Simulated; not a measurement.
# Al9Sr5, PBE: a self-consistent calculation at fixed positions

Program: an electronic-structure code (development build), plane waves with its own PAW datasets. The cell matches entry 1541202 of the Crystallography Open Database, at 0.983 times its volume per atom.

## Input

Lengths are in Å, energies in eV and positions fractional. Keys for the starting density, mixing and convergence are left out.

```yaml
crystal:
  lattice:
    - [5.846754, 0.0, 0.0]
    - [-2.923377, 5.063442, 0.0]
    - [-2.923377, 1.687814, 11.834015]
  atoms:
    - { symbol: Al, position: [0.124, 0.876, 0.372] }
    - { symbol: Al, position: [0.876, 0.124, 0.628] }
    - { symbol: Al, position: [0.0, 0.0, 0.0] }
    - { symbol: Al, position: [0.237, 0.763, 0.1974] }
    - { symbol: Al, position: [0.237, 0.2766, 0.1974] }
    - { symbol: Al, position: [0.7234, 0.763, 0.1974] }
    - { symbol: Al, position: [0.763, 0.237, 0.8026] }
    - { symbol: Al, position: [0.2766, 0.237, 0.8026] }
    - { symbol: Al, position: [0.763, 0.7234, 0.8026] }
    - { symbol: Sr, position: [0.3169, 0.6831, 0.9507] }
    - { symbol: Sr, position: [0.6831, 0.3169, 0.0493] }
    - { symbol: Sr, position: [0.5, 0.5, 0.5] }
    - { symbol: Sr, position: [0.2165, 0.7835, 0.6495] }
    - { symbol: Sr, position: [0.7835, 0.2165, 0.3505] }
kpoints:
  mp_grid: { grid: [4, 4, 2], shift: [0.0, 0.0, 0.0] }
magnetization:
  spin_polarized: false
scf:
  occupations: { method: fermi_dirac }
  lower_state_search: "off"
hamiltonian:
  pseudopotentials: { kind: paw }
  xc: pbe
basis:
  ecutwfc: 420
```

## Result

- Free energy: -22562.4866 eV per cell, -1611.6062 eV per atom (its zero depends on the PAW datasets)
- Energy extrapolated to zero smearing: -22562.3940 eV per cell
- Valence electrons: 77
- k-points at the start of the run: 14
- Spin: not polarised

Electrons near each atom are the smooth valence density's integral over a sphere (radii in Å: Al 1.40, Sr 1.40). The spheres may overlap, only waves up to 11 Å⁻¹ are summed, and the values aren't ionic charges.

| Atom | Electrons |
|---|---|
| Al 1 | 2.02 |
| Al 2 | 2.02 |
| Al 3 | 1.97 |
| Al 4 | 2.01 |
| Al 5 | 2.01 |
| Al 6 | 2.01 |
| Al 7 | 2.01 |
| Al 8 | 2.01 |
| Al 9 | 2.01 |
| Sr 10 | 8.13 |
| Sr 11 | 8.13 |
| Sr 12 | 7.99 |
| Sr 13 | 8.09 |
| Sr 14 | 8.09 |

Long-wave Fourier components of the smooth valence density, as its integral over the cell times exp(-iG·r), in electrons:

| h k l | d, Å | Re | Im |
|---|---|---|---|
| 0 0 1 | 11.834 | 1.72 | 0.00 |
| 0 0 2 | 5.917 | 8.00 | 0.00 |
| 0 1 0 | 5.013 | -5.79 | 0.00 |
| 1 0 0 | 5.013 | -5.79 | 0.00 |
| 1 -1 -1 | 5.013 | -5.79 | 0.00 |
| 0 1 1 | 4.869 | -10.5 | 0.00 |
| 1 0 -1 | 4.869 | -10.5 | 0.00 |
| 1 -1 0 | 4.869 | -10.5 | 0.00 |
| 0 1 -1 | 4.398 | 9.59 | 0.00 |
| 1 0 1 | 4.398 | 9.59 | 0.00 |
| 1 -1 -2 | 4.398 | 9.58 | 0.00 |
| 0 1 2 | 4.123 | -5.18 | 0.00 |
| 1 0 -2 | 4.123 | -5.18 | 0.00 |
| 1 -1 1 | 4.123 | -5.18 | 0.00 |

This state isn't known to be the ground state.
